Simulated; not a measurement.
# Fe2Br2O2, ωPBEh: a self-consistent calculation at fixed positions

Program: an electronic-structure code (development build), plane waves with its own PAW datasets. The cell is a known structure type with other elements put in, then strained and with its atoms displaced. It was generated, and needn't be a real material.

## Input

Lengths are in Å, energies in eV and positions fractional. Keys for the starting density, mixing and convergence are left out.

```yaml
crystal:
  lattice:
    - [3.684143, -0.005505, -0.036315]
    - [-0.005505, 3.63191, 0.035028]
    - [-0.069711, 0.067242, 7.021654]
  atoms:
    - { symbol: Fe, position: [0.98501, 0.522681, 0.163823], spin: 4.0 }
    - { symbol: Fe, position: [0.503139, 0.983432, 0.822218], spin: -4.0 }
    - { symbol: Br, position: [0.997555, 0.501596, 0.618933] }
    - { symbol: Br, position: [0.486464, 0.009756, 0.374169] }
    - { symbol: O, position: [0.984384, 0.996153, 0.008718] }
    - { symbol: O, position: [0.506682, 0.461325, 0.014259] }
kpoints:
  mp_grid: { grid: [5, 5, 3], shift: [0, 0, 0] }
magnetization:
  spin_polarized: true
scf:
  occupations: { method: fermi_dirac }
hamiltonian:
  pseudopotentials: { kind: paw }
  xc: wpbeh
basis:
  ecutwfc: 420
```

## Result

- Free energy: -15662.2560 eV per cell, -2610.3760 eV per atom (its zero depends on the PAW datasets)
- Energy extrapolated to zero smearing: -15662.2559 eV per cell
- Valence electrons: 58
- k-points at the start of the run: 38
- Spin: collinear
- Total spin moment of the cell: about 0.0 μB

Electrons near each atom are the smooth valence density's integral over a sphere (radii in Å: Fe 1.40, Br 1.40, O 0.95). The spheres may overlap, only waves up to 11 Å⁻¹ are summed, and the values aren't ionic charges. The spin moments are the program's own, from other spheres that don't overlap.

| Atom | Electrons | Spin moment, μB |
|---|---|---|
| Fe 1 | 14.94 | 3.91 |
| Fe 2 | 14.64 | -3.95 |
| Br 3 | 6.12 | -0.11 |
| Br 4 | 6.14 | 0.07 |
| O 5 | 5.61 | 0.00 |
| O 6 | 5.60 | -0.04 |

Long-wave Fourier components of the smooth valence density, as its integral over the cell times exp(-iG·r), in electrons:

| h k l | d, Å | Re | Im |
|---|---|---|---|
| 0 0 1 | 7.020 | 16.9 | -0.41 |
| 1 0 0 | 3.684 | -0.09 | 1.82 |
| 0 1 0 | 3.631 | 0.23 | 1.74 |
| 0 0 2 | 3.510 | -3.00 | -2.53 |
| 1 0 -1 | 3.289 | 0.23 | 17.0 |
| 0 1 1 | 3.251 | -0.56 | 16.2 |
| 1 0 1 | 3.236 | 1.29 | -14.0 |
| 0 1 -1 | 3.200 | -0.68 | -15.1 |
| 1 -1 0 | 2.590 | -16.2 | -2.32 |
| 1 1 0 | 2.583 | -16.4 | 0.87 |
| 1 0 -2 | 2.567 | 0.74 | 20.7 |
| 0 1 2 | 2.548 | -1.08 | 18.8 |
| 1 0 2 | 2.516 | 2.61 | -20.3 |
| 0 1 -2 | 2.500 | -1.90 | -22.6 |

This state isn't known to be the ground state. A hybrid can settle in a wrong state on a partly filled d or f shell, so these values are doubtful.
